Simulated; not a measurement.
# PdS2, PBE: a self-consistent calculation at fixed positions

Program: an electronic-structure code (development build), plane waves with its own PAW datasets. The cell is a known structure type with other elements put in, then strained and with its atoms displaced. It was generated, and needn't be a real material.

## Input

Lengths are in Å, energies in eV and positions fractional. Keys for the starting density, mixing and convergence are left out.

```yaml
crystal:
  lattice:
    - [-0.027309, 3.328022, 0.069828]
    - [3.393364, -0.027309, -0.017061]
    - [1.712052, 1.531568, -5.684038]
  atoms:
    - { symbol: Pd, position: [0.023004, 0.954537, 0.021563] }
    - { symbol: S, position: [0.318415, 0.305236, 0.325881] }
    - { symbol: S, position: [0.659453, 0.676202, 0.656677] }
kpoints:
  mp_grid: { grid: [6, 6, 3], shift: [0.0, 0.5, 0.0] }
magnetization:
  spin_polarized: false
scf:
  occupations: { method: fermi_dirac }
  lower_state_search: "off"
hamiltonian:
  pseudopotentials: { kind: paw }
  xc: pbe
basis:
  ecutwfc: 420
```

## Result

- Free energy: -8774.2533 eV per cell, -2924.7511 eV per atom (its zero depends on the PAW datasets)
- Energy extrapolated to zero smearing: -8774.1924 eV per cell
- Valence electrons: 30
- k-points at the start of the run: 54
- Spin: not polarised

Electrons near each atom are the smooth valence density's integral over a sphere (radii in Å: Pd 1.40, S 1.32). The spheres may overlap, only waves up to 11 Å⁻¹ are summed, and the values aren't ionic charges.

| Atom | Electrons |
|---|---|
| Pd 1 | 16.79 |
| S 2 | 4.84 |
| S 3 | 4.81 |

Long-wave Fourier components of the smooth valence density, as its integral over the cell times exp(-iG·r), in electrons:

| h k l | d, Å | Re | Im |
|---|---|---|---|
| 0 0 1 | 5.707 | 10.8 | -2.38 |
| 0 1 1 | 3.261 | 8.82 | 1.46 |
| 0 1 0 | 3.244 | 9.54 | 3.34 |
| 1 0 0 | 3.229 | 9.41 | -1.95 |
| 1 0 1 | 3.158 | 8.79 | -3.71 |
| 0 0 2 | 2.853 | 8.52 | -3.27 |
| 1 0 -1 | 2.557 | 13.6 | -0.04 |
| 0 1 2 | 2.544 | 13.4 | 0.71 |
| 0 1 -1 | 2.520 | 12.5 | 4.08 |
| 1 0 2 | 2.454 | 12.0 | -3.36 |
| 1 -1 0 | 2.394 | 11.5 | -3.90 |
| 1 1 1 | 2.356 | 12.0 | 0.55 |
| 1 -1 -1 | 2.237 | 7.29 | -2.49 |
| 1 1 0 | 2.196 | 7.00 | 1.00 |

This state isn't known to be the ground state.
